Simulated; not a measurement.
# H4Mg4O6Si2Ba2F12, a composed functional: a self-consistent calculation at fixed positions

Program: an electronic-structure code (development build), plane waves with its own PAW datasets. The cell is a stack of two films. It was generated, and needn't be a real material.

## Input

Lengths are in Å, energies in eV and positions fractional. Keys for the starting density, mixing and convergence are left out.

```yaml
crystal:
  lattice:
    - [7.543264, 0.058597, 0.27569]
    - [0.030857, 3.980507, 0.068678]
    - [0.444797, 0.210409, 12.048984]
  atoms:
    - { symbol: H, position: [0.227944, 0.027595, 0.085979] }
    - { symbol: H, position: [0.214783, 0.532552, 0.272916] }
    - { symbol: H, position: [0.088646, 0.541193, 0.026619] }
    - { symbol: H, position: [0.068687, 0.033604, 0.215019] }
    - { symbol: Mg, position: [0.486115, 0.514786, 0.035376] }
    - { symbol: Mg, position: [0.494416, 0.032412, 0.206564] }
    - { symbol: Mg, position: [0.800207, 0.034556, 0.083092] }
    - { symbol: Mg, position: [0.812061, 0.552556, 0.271637] }
    - { symbol: O, position: [0.343875, 0.046852, 0.090388] }
    - { symbol: O, position: [0.340483, 0.532647, 0.268229] }
    - { symbol: O, position: [0.954999, 0.544255, 0.023371] }
    - { symbol: O, position: [0.944995, 0.035937, 0.21788] }
    - { symbol: O, position: [0.639918, 0.522397, 0.151977] }
    - { symbol: O, position: [0.657531, 0.028032, 0.329669] }
    - { symbol: Si, position: [0.931966, 0.047195, 0.586622] }
    - { symbol: Si, position: [0.441587, 0.906208, 0.891146] }
    - { symbol: Ba, position: [0.438809, 0.498272, 0.586756] }
    - { symbol: Ba, position: [0.933093, 0.371994, 0.882748] }
    - { symbol: F, position: [0.765174, 0.796589, 0.539737] }
    - { symbol: F, position: [0.270046, 0.6575, 0.836773] }
    - { symbol: F, position: [0.118349, 0.780957, 0.541629] }
    - { symbol: F, position: [0.600462, 0.634896, 0.839579] }
    - { symbol: F, position: [0.927844, 0.15689, 0.433453] }
    - { symbol: F, position: [0.43155, 0.023352, 0.732607] }
    - { symbol: F, position: [0.113051, 0.261772, 0.639556] }
    - { symbol: F, position: [0.608074, 0.09765, 0.929883] }
    - { symbol: F, position: [0.446699, 0.994599, 0.44719] }
    - { symbol: F, position: [0.927467, 0.878141, 0.74083] }
    - { symbol: F, position: [0.761714, 0.233051, 0.639813] }
    - { symbol: F, position: [0.252991, 0.090531, 0.939809] }
kpoints:
  mp_grid: { grid: [3, 5, 2], shift: [0.0, 0.0, 0.5] }
magnetization:
  spin_polarized: false
scf:
  occupations: { method: fermi_dirac, width: 0.0342 }
  lower_state_search: "off"
hamiltonian:
  pseudopotentials: { kind: paw }
  xc: { exchange: slater, correlation: lda }
basis:
  ecutwfc: 420
```

## Result

- Free energy: -33313.1685 eV per cell, -1110.4389 eV per atom (its zero depends on the PAW datasets)
- Energy extrapolated to zero smearing: -33313.1443 eV per cell
- Valence electrons: 192
- k-points at the start of the run: 15
- Spin: not polarised

Electrons near each atom are the smooth valence density's integral over a sphere (radii in Å: H 0.66, Mg 1.40, O 0.95, Si 1.40, Ba 1.40, F 0.96). The spheres may overlap, only waves up to 11 Å⁻¹ are summed, and the values aren't ionic charges.

| Atom | Electrons |
|---|---|
| H 1 | 1.29 |
| H 2 | 1.11 |
| H 3 | 0.92 |
| H 4 | 1.14 |
| Mg 5 | 9.56 |
| Mg 6 | 9.61 |
| Mg 7 | 9.10 |
| Mg 8 | 8.95 |
| O 9 | 5.97 |
| O 10 | 5.74 |
| O 11 | 5.99 |
| O 12 | 5.84 |
| O 13 | 5.65 |
| O 14 | 5.39 |
| Si 15 | 6.23 |
| Si 16 | 6.77 |
| Ba 17 | 7.34 |
| Ba 18 | 7.94 |
| F 19 | 6.75 |
| F 20 | 6.72 |
| F 21 | 6.71 |
| F 22 | 6.77 |
| F 23 | 6.67 |
| F 24 | 6.69 |
| F 25 | 6.73 |
| F 26 | 6.84 |
| F 27 | 6.56 |
| F 28 | 6.71 |
| F 29 | 6.83 |
| F 30 | 6.82 |

Long-wave Fourier components of the smooth valence density, as its integral over the cell times exp(-iG·r), in electrons:

| h k l | d, Å | Re | Im |
|---|---|---|---|
| 0 0 1 | 12.020 | 14.8 | 1.09 |
| 1 0 0 | 7.527 | -13.5 | 17.1 |
| 1 0 1 | 6.600 | -0.71 | 6.08 |
| 1 0 -1 | 6.180 | -27.3 | -9.61 |
| 0 0 2 | 6.010 | 2.60 | -13.0 |
| 1 0 2 | 4.873 | 7.36 | -8.45 |
| 1 0 -2 | 4.538 | -1.65 | -1.36 |
| 0 0 3 | 4.006 | -5.23 | 17.3 |
| 0 1 0 | 3.978 | 19.9 | -2.43 |
| 0 1 1 | 3.816 | -11.4 | -4.99 |
| 2 0 0 | 3.764 | 9.81 | 23.5 |
| 0 1 -1 | 3.739 | -5.23 | -0.67 |
| 2 0 1 | 3.669 | 11.9 | 2.24 |
| 1 0 3 | 3.649 | 6.86 | 3.82 |

This state isn't known to be the ground state.
